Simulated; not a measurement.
# Cu2PNa4, PBE: a self-consistent calculation at fixed positions

Program: an electronic-structure code (development build), plane waves with its own PAW datasets. The cell is a crystal's, with a point defect. It was generated, and needn't be a real material.

## Input

Lengths are in Å, energies in eV and positions fractional. Keys for the starting density, mixing and convergence are left out.

```yaml
crystal:
  lattice:
    - [4.346954, 3.485375, -0.003496]
    - [4.341065, -3.47806, 0.024393]
    - [-0.012774, 0.021176, -5.337573]
  atoms:
    - { symbol: Cu, position: [0.507134, 0.540654, 0.001096] }
    - { symbol: Cu, position: [0.479659, 0.502045, 0.476314] }
    - { symbol: P, position: [0.246953, 0.734123, 0.749446] }
    - { symbol: Na, position: [0.686994, 0.942598, 0.746297] }
    - { symbol: Na, position: [0.369603, 0.054228, 0.268607] }
    - { symbol: Na, position: [0.981262, 0.66688, 0.27339] }
    - { symbol: Na, position: [0.018888, 0.322756, 0.737555] }
kpoints:
  mp_grid: { grid: [4, 4, 4], shift: [0.5, 0.0, 0.0] }
magnetization:
  spin_polarized: false
scf:
  occupations: { method: cold, width: 0.0235 }
  lower_state_search: "off"
hamiltonian:
  pseudopotentials: { kind: paw }
  xc: pbe
basis:
  ecutwfc: 420
```

## Result

- Free energy: -19951.5493 eV per cell, -2850.2213 eV per atom (its zero depends on the PAW datasets)
- Energy extrapolated to zero smearing: -19951.5492 eV per cell
- Valence electrons: 79
- k-points at the start of the run: 32
- Spin: not polarised

Electrons near each atom are the smooth valence density's integral over a sphere (radii in Å: Cu 1.40, P 1.39, Na 1.40). The spheres may overlap, only waves up to 11 Å⁻¹ are summed, and the values aren't ionic charges.

| Atom | Electrons |
|---|---|
| Cu 1 | 18.58 |
| Cu 2 | 18.53 |
| P 3 | 4.74 |
| Na 4 | 8.28 |
| Na 5 | 8.27 |
| Na 6 | 8.29 |
| Na 7 | 8.28 |

Long-wave Fourier components of the smooth valence density, as its integral over the cell times exp(-iG·r), in electrons:

| h k l | d, Å | Re | Im |
|---|---|---|---|
| 1 0 0 | 5.438 | -27.3 | -3.66 |
| 0 1 0 | 5.429 | -27.2 | 8.29 |
| 0 0 1 | 5.337 | -2.71 | 1.08 |
| 1 1 0 | 4.344 | 15.1 | -0.88 |
| 0 1 -1 | 3.824 | -4.84 | 1.01 |
| 1 0 1 | 3.815 | -8.94 | 7.92 |
| 1 0 -1 | 3.803 | 6.43 | -1.59 |
| 0 1 1 | 3.789 | 5.15 | 6.28 |
| 1 -1 0 | 3.482 | 19.8 | 6.29 |
| 1 1 -1 | 3.377 | -1.75 | -7.89 |
| 1 1 1 | 3.361 | 4.33 | -4.86 |
| 1 -1 1 | 2.927 | -23.7 | 0.92 |
| 1 -1 -1 | 2.905 | 25.3 | 2.97 |
| 2 0 0 | 2.719 | 33.3 | 4.07 |

This state isn't known to be the ground state.
